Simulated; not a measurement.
# Li6P2O8, r2SCAN: a self-consistent calculation at fixed positions

Program: an electronic-structure code (development build), plane waves with its own PAW datasets. The cell is strained, with displaced atoms. It was generated, and needn't be a real material.

## Input

Lengths are in Å, energies in eV and positions fractional. Keys for the starting density, mixing and convergence are left out.

```yaml
crystal:
  lattice:
    - [6.209657, -0.077193, -0.037572]
    - [-0.06614, 5.38333, 0.028803]
    - [-0.029833, 0.026692, 5.00409]
  atoms:
    - { symbol: Li, position: [0.24971, 0.331439, 0.998659] }
    - { symbol: Li, position: [0.248351, 0.66591, 0.473365] }
    - { symbol: Li, position: [0.762618, 0.32679, 0.992421] }
    - { symbol: Li, position: [0.729898, 0.660436, 0.472619] }
    - { symbol: Li, position: [0.492454, 0.815788, 0.010986] }
    - { symbol: Li, position: [0.981714, 0.152095, 0.473762] }
    - { symbol: P, position: [0.9928, 0.811073, 0.003621] }
    - { symbol: P, position: [0.503806, 0.176059, 0.497996] }
    - { symbol: O, position: [0.203224, 0.680158, 0.915299] }
    - { symbol: O, position: [0.293843, 0.297003, 0.398345] }
    - { symbol: O, position: [0.798741, 0.692978, 0.911411] }
    - { symbol: O, position: [0.695689, 0.300021, 0.390837] }
    - { symbol: O, position: [0.995412, 0.095917, 0.901551] }
    - { symbol: O, position: [0.499145, 0.901816, 0.421491] }
    - { symbol: O, position: [0.500418, 0.18419, 0.809044] }
    - { symbol: O, position: [0.98203, 0.793673, 0.327312] }
kpoints:
  mp_grid: { grid: [3, 4, 4], shift: [0.5, 0.0, 0.0] }
magnetization:
  spin_polarized: false
scf:
  occupations: { method: gaussian, width: 0.0185 }
  lower_state_search: "off"
hamiltonian:
  pseudopotentials: { kind: paw }
  xc: r2scan
basis:
  ecutwfc: 500
```

## Result

- Free energy: -7316.9851 eV per cell, -457.3116 eV per atom (its zero depends on the PAW datasets)
- Energy extrapolated to zero smearing: -7316.9851 eV per cell
- Valence electrons: 76
- k-points at the start of the run: 26
- Spin: not polarised

Electrons near each atom are the smooth valence density's integral over a sphere (radii in Å: Li 1.40, P 1.39, O 0.95). The spheres may overlap, only waves up to 11 Å⁻¹ are summed, and the values aren't ionic charges.

| Atom | Electrons |
|---|---|
| Li 1 | 3.38 |
| Li 2 | 3.26 |
| Li 3 | 3.36 |
| Li 4 | 3.51 |
| Li 5 | 3.03 |
| Li 6 | 3.06 |
| P 7 | 9.57 |
| P 8 | 10.20 |
| O 9 | 5.91 |
| O 10 | 5.93 |
| O 11 | 6.07 |
| O 12 | 6.05 |
| O 13 | 5.86 |
| O 14 | 5.97 |
| O 15 | 5.92 |
| O 16 | 5.89 |

Long-wave Fourier components of the smooth valence density, as its integral over the cell times exp(-iG·r), in electrons:

| h k l | d, Å | Re | Im |
|---|---|---|---|
| 1 0 0 | 6.208 | -0.22 | 1.00 |
| 0 1 0 | 5.382 | 5.67 | 0.15 |
| 0 0 1 | 5.004 | -0.12 | -1.51 |
| 1 -1 0 | 4.117 | -0.25 | -9.58 |
| 1 1 0 | 4.018 | -1.12 | 11.0 |
| 1 0 -1 | 3.918 | 10.2 | 0.37 |
| 1 0 1 | 3.873 | 10.9 | -0.86 |
| 0 1 1 | 3.684 | 0.09 | 8.07 |
| 0 1 -1 | 3.646 | -3.04 | 5.93 |
| 1 -1 -1 | 3.204 | 3.18 | 1.08 |
| 1 -1 1 | 3.155 | 2.39 | 0.32 |
| 1 1 1 | 3.133 | 3.27 | 0.16 |
| 1 1 -1 | 3.133 | 3.06 | -0.28 |
| 2 0 0 | 3.104 | 2.42 | 1.40 |

This state isn't known to be the ground state.
